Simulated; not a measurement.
# Co2Al2O8Br, a composed functional: a self-consistent calculation at fixed positions

Program: an electronic-structure code (development build), plane waves with its own PAW datasets. The cell is a crystal's, with a point defect. It was generated, and needn't be a real material.

## Input

Lengths are in Å, energies in eV and positions fractional. Keys for the starting density, mixing and convergence are left out.

```yaml
crystal:
  lattice:
    - [3.059652, 4.551052, 0.044846]
    - [3.029851, -4.531218, 0.049928]
    - [-0.10627, 0.003792, -6.744423]
  atoms:
    - { symbol: Co, position: [0.005318, 0.004141, 0.998638] }
    - { symbol: Co, position: [0.010863, 0.013932, 0.514796] }
    - { symbol: Al, position: [0.403046, 0.68129, 0.758303] }
    - { symbol: Al, position: [0.646741, 0.364659, 0.259299] }
    - { symbol: O, position: [0.24855, 0.771126, 0.957506] }
    - { symbol: O, position: [0.770362, 0.238562, 0.479379] }
    - { symbol: O, position: [0.760124, 0.226635, 0.017366] }
    - { symbol: O, position: [0.238735, 0.777953, 0.535693] }
    - { symbol: O, position: [0.224444, 0.257139, 0.756291] }
    - { symbol: O, position: [0.725687, 0.692644, 0.256123] }
    - { symbol: O, position: [0.269825, 0.217278, 0.251968] }
    - { symbol: O, position: [0.699718, 0.751494, 0.751686] }
    - { symbol: Br, position: [0.098209, 0.571941, 0.1882] }
kpoints:
  mp_grid: { grid: [4, 4, 3], shift: [0.0, 0.0, 0.5] }
magnetization:
  spin_polarized: false
scf:
  occupations: { method: gaussian, width: 0.0795 }
  lower_state_search: "off"
hamiltonian:
  pseudopotentials: { kind: paw }
  xc: { exchange: { rpbe: 0.84, pbe: 0.16 }, correlation: lyp }
basis:
  ecutwfc: 420
```

## Result

- Free energy: -18677.2728 eV per cell, -1436.7133 eV per atom (its zero depends on the PAW datasets)
- Energy extrapolated to zero smearing: -18677.2495 eV per cell
- Valence electrons: 95
- k-points at the start of the run: 26
- Spin: not polarised

Electrons near each atom are the smooth valence density's integral over a sphere (radii in Å: Co 1.39, Al 1.40, O 0.95, Br 1.40). The spheres may overlap, only waves up to 11 Å⁻¹ are summed, and the values aren't ionic charges.

| Atom | Electrons |
|---|---|
| Co 1 | 15.98 |
| Co 2 | 15.96 |
| Al 3 | 4.30 |
| Al 4 | 3.75 |
| O 5 | 5.67 |
| O 6 | 5.48 |
| O 7 | 5.45 |
| O 8 | 5.49 |
| O 9 | 5.45 |
| O 10 | 5.61 |
| O 11 | 5.52 |
| O 12 | 5.71 |
| Br 13 | 6.02 |

Long-wave Fourier components of the smooth valence density, as its integral over the cell times exp(-iG·r), in electrons:

| h k l | d, Å | Re | Im |
|---|---|---|---|
| 0 0 1 | 6.742 | 1.99 | -2.09 |
| 1 0 0 | 5.072 | 30.6 | -3.92 |
| 0 1 0 | 5.041 | 25.5 | 0.35 |
| 1 -1 0 | 4.541 | 23.6 | 0.93 |
| 1 0 -1 | 4.103 | -2.39 | 0.58 |
| 0 1 -1 | 4.090 | 2.87 | -4.51 |
| 1 0 1 | 4.005 | 3.81 | -1.78 |
| 0 1 1 | 3.987 | -4.77 | 6.98 |
| 1 -1 1 | 3.769 | -6.81 | 4.22 |
| 1 -1 -1 | 3.764 | 4.47 | -2.91 |
| 0 0 2 | 3.371 | 20.6 | -2.77 |
| 1 1 0 | 3.044 | 24.7 | -6.26 |
| 1 0 -2 | 2.841 | 26.9 | 3.85 |
| 0 1 -2 | 2.837 | 28.4 | -2.08 |

This state isn't known to be the ground state.
